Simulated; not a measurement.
# AsSc, a composed functional: a self-consistent calculation at fixed positions

Program: an electronic-structure code (development build), plane waves with its own PAW datasets. The cell is a known structure type with other elements put in, then strained and with its atoms displaced. It was generated, and needn't be a real material.

## Input

Lengths are in Å, energies in eV and positions fractional. Keys for the starting density, mixing and convergence are left out.

```yaml
crystal:
  lattice:
    - [-0.074915, 2.844346, 2.765589]
    - [3.023751, 0.007041, 2.683632]
    - [2.958419, 2.697057, 0.072374]
  atoms:
    - { symbol: As, position: [0.013767, 0.974627, 0.006052] }
    - { symbol: Sc, position: [0.467527, 0.548659, 0.441] }
kpoints:
  mp_grid: { grid: [5, 6, 6], shift: [0.5, 0.0, 0.0] }
magnetization:
  spin_polarized: false
scf:
  occupations: { method: fermi_dirac }
  lower_state_search: "off"
hamiltonian:
  pseudopotentials: { kind: paw }
  xc: { exchange: r2scan, correlation: pbe }
basis:
  ecutwfc: 500
```

## Result

- Free energy: -7007.4207 eV per cell, -3503.7103 eV per atom (its zero depends on the PAW datasets)
- Energy extrapolated to zero smearing: -7007.4191 eV per cell
- Valence electrons: 26
- k-points at the start of the run: 92
- Spin: not polarised

Electrons near each atom are the smooth valence density's integral over a sphere (radii in Å: As 1.40, Sc 1.40). The spheres may overlap, only waves up to 11 Å⁻¹ are summed, and the values aren't ionic charges.

| Atom | Electrons |
|---|---|
| As 1 | 14.32 |
| Sc 2 | 9.44 |

Long-wave Fourier components of the smooth valence density, as its integral over the cell times exp(-iG·r), in electrons:

| h k l | d, Å | Re | Im |
|---|---|---|---|
| 1 0 0 | 3.371 | 4.21 | -2.36 |
| 1 1 1 | 3.263 | 4.28 | -1.42 |
| 0 1 0 | 3.232 | 4.21 | 3.73 |
| 0 0 1 | 3.141 | 4.41 | -2.78 |
| 0 1 1 | 3.026 | 16.5 | 1.65 |
| 1 0 1 | 2.761 | 14.3 | 1.92 |
| 1 1 0 | 2.685 | 14.9 | 0.12 |
| 1 -1 0 | 2.091 | 11.0 | 0.28 |
| 1 0 -1 | 2.010 | 11.2 | -1.02 |
| 1 2 1 | 2.007 | 11.1 | 1.23 |
| 1 1 2 | 1.992 | 10.3 | 2.39 |
| 2 1 1 | 1.982 | 10.5 | 1.44 |
| 0 1 -1 | 1.873 | 9.32 | -1.00 |
| 1 -1 -1 | 1.824 | 2.69 | -1.84 |

This state isn't known to be the ground state.
